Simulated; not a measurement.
# Si2La, r2SCAN: a self-consistent calculation at fixed positions

Program: an electronic-structure code (development build), plane waves with its own PAW datasets. The cell is a known structure type with other elements put in, at an estimated volume. It was generated, and needn't be a real material.

## Input

Lengths are in Å, energies in eV and positions fractional. Keys for the starting density, mixing and convergence are left out.

```yaml
crystal:
  lattice:
    - [3.883816, 0.0, 0.0]
    - [-1.941908, 3.363488, 0.0]
    - [0.0, 0.0, 4.204025]
  atoms:
    - { symbol: Si, position: [0.3333, 0.6667, 0.5] }
    - { symbol: Si, position: [0.6666, 0.3333, 0.5] }
    - { symbol: La, position: [0.0, 0.0, 0.0] }
kpoints:
  mp_grid: { grid: [5, 5, 4], shift: [0.0, 0.0, 0.0] }
magnetization:
  spin_polarized: false
scf:
  occupations: { method: cold, width: 0.2835 }
  lower_state_search: "off"
hamiltonian:
  pseudopotentials: { kind: paw }
  xc: r2scan
basis:
  ecutwfc: 500
```

## Result

- Free energy: -7544.3089 eV per cell, -2514.7696 eV per atom (its zero depends on the PAW datasets)
- Energy extrapolated to zero smearing: -7544.3009 eV per cell
- Valence electrons: 19
- k-points at the start of the run: 27
- Spin: not polarised

Electrons near each atom are the smooth valence density's integral over a sphere (radii in Å: Si 1.40, La 1.40). The spheres may overlap, only waves up to 11 Å⁻¹ are summed, and the values aren't ionic charges.

| Atom | Electrons |
|---|---|
| Si 1 | 3.95 |
| Si 2 | 3.95 |
| La 3 | 8.41 |

Long-wave Fourier components of the smooth valence density, as the integral over the cell of the density times exp(-iG·r), in electrons:

| h k l | d, Å | Re | Im |
|---|---|---|---|
| 0 0 1 | 4.204 | 2.08 | 0.00 |
| 0 1 0 | 3.364 | 3.32 | 0.00 |
| 1 0 0 | 3.364 | 3.32 | 0.00 |
| 1 -1 0 | 3.364 | 3.32 | 0.00 |
| 0 1 1 | 2.626 | 3.75 | 0.00 |
| 0 1 -1 | 2.626 | 3.75 | 0.00 |
| 1 0 1 | 2.626 | 3.76 | 0.00 |
| 1 0 -1 | 2.626 | 3.76 | 0.00 |
| 1 -1 1 | 2.626 | 3.76 | 0.00 |
| 1 -1 -1 | 2.626 | 3.76 | 0.00 |
| 0 0 2 | 2.102 | 1.80 | 0.00 |
| 1 1 0 | 1.942 | 1.15 | 0.00 |
| 1 -2 0 | 1.942 | 1.15 | 0.00 |
| 2 -1 0 | 1.942 | 1.15 | 0.00 |

This state isn't known to be the ground state.
